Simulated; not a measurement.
# Cs4O8Ru2Si2, revPBE: a self-consistent calculation at fixed positions

Program: an electronic-structure code (development build), plane waves with its own PAW datasets. The cell is a known structure type with other elements put in, then strained and with its atoms displaced. It was generated, and needn't be a real material.

## Input

Lengths are in Å, energies in eV and positions fractional. Keys for the starting density, mixing and convergence are left out.

```yaml
crystal:
  lattice:
    - [5.802194, -0.017378, 0.019515]
    - [2.919643, -6.217105, -0.025303]
    - [-0.027328, -0.046004, -8.242412]
  atoms:
    - { symbol: Cs, position: [0.075978, 0.856368, 0.769997] }
    - { symbol: Cs, position: [0.914853, 0.152681, 0.267454] }
    - { symbol: Cs, position: [0.592532, 0.814477, 0.425982] }
    - { symbol: Cs, position: [0.404784, 0.182955, 0.915593] }
    - { symbol: O, position: [0.647329, 0.712383, 0.790271] }
    - { symbol: O, position: [0.345056, 0.294293, 0.294377] }
    - { symbol: Ru, position: [0.796672, 0.408354, 0.691168] }
    - { symbol: Ru, position: [0.210619, 0.591405, 0.193324] }
    - { symbol: Si, position: [0.697809, 0.598091, 0.979328] }
    - { symbol: Si, position: [0.302932, 0.400162, 0.482912] }
    - { symbol: O, position: [0.430166, 0.677982, 0.075343] }
    - { symbol: O, position: [0.567217, 0.326083, 0.572326] }
    - { symbol: O, position: [0.884182, 0.685905, 0.081511] }
    - { symbol: O, position: [0.104818, 0.321481, 0.582808] }
    - { symbol: O, position: [0.824972, 0.35203, 0.945533] }
    - { symbol: O, position: [0.169996, 0.653931, 0.441067] }
kpoints:
  mp_grid: { grid: [4, 3, 3], shift: [0.5, 0.0, 0.5] }
magnetization:
  spin_polarized: false
scf:
  occupations: { method: fermi_dirac, width: 0.0108 }
  lower_state_search: "off"
hamiltonian:
  pseudopotentials: { kind: paw }
  xc: revpbe
basis:
  ecutwfc: 420
```

## Result

- Free energy: -40305.6816 eV per cell, -2519.1051 eV per atom (its zero depends on the PAW datasets)
- Energy extrapolated to zero smearing: -40305.6806 eV per cell
- Valence electrons: 124
- k-points at the start of the run: 18
- Spin: not polarised

Electrons near each atom are the smooth valence density's integral over a sphere (radii in Å: Cs 1.40, O 0.95, Ru 1.40, Si 1.40). The spheres may overlap, only waves up to 11 Å⁻¹ are summed, and the values aren't ionic charges.

| Atom | Electrons |
|---|---|
| Cs 1 | 6.73 |
| Cs 2 | 6.73 |
| Cs 3 | 6.73 |
| Cs 4 | 6.73 |
| O 5 | 5.75 |
| O 6 | 5.77 |
| Ru 7 | 15.63 |
| Ru 8 | 15.59 |
| Si 9 | 7.28 |
| Si 10 | 7.27 |
| O 11 | 5.87 |
| O 12 | 5.90 |
| O 13 | 5.81 |
| O 14 | 5.84 |
| O 15 | 5.86 |
| O 16 | 5.82 |

Long-wave Fourier components of the smooth valence density, as its integral over the cell times exp(-iG·r), in electrons:

| h k l | d, Å | Re | Im |
|---|---|---|---|
| 0 0 1 | 8.242 | -0.43 | 0.25 |
| 0 1 0 | 6.208 | -34.0 | 0.15 |
| 1 1 0 | 5.269 | 3.89 | -0.55 |
| 1 0 0 | 5.244 | 3.17 | 0.25 |
| 0 1 1 | 4.986 | 11.4 | 11.9 |
| 0 1 -1 | 4.932 | -10.5 | 10.8 |
| 1 0 -1 | 4.446 | 25.4 | 2.48 |
| 1 1 -1 | 4.442 | -26.2 | -2.13 |
| 1 1 1 | 4.436 | 26.6 | -4.04 |
| 1 0 1 | 4.403 | -25.6 | 3.04 |
| 0 0 2 | 4.121 | -7.98 | -9.91 |
| 0 1 2 | 3.451 | 1.61 | 17.5 |
| 0 1 -2 | 3.416 | 1.36 | -17.0 |
| 1 2 0 | 3.379 | -10.6 | 0.34 |

This state isn't known to be the ground state.
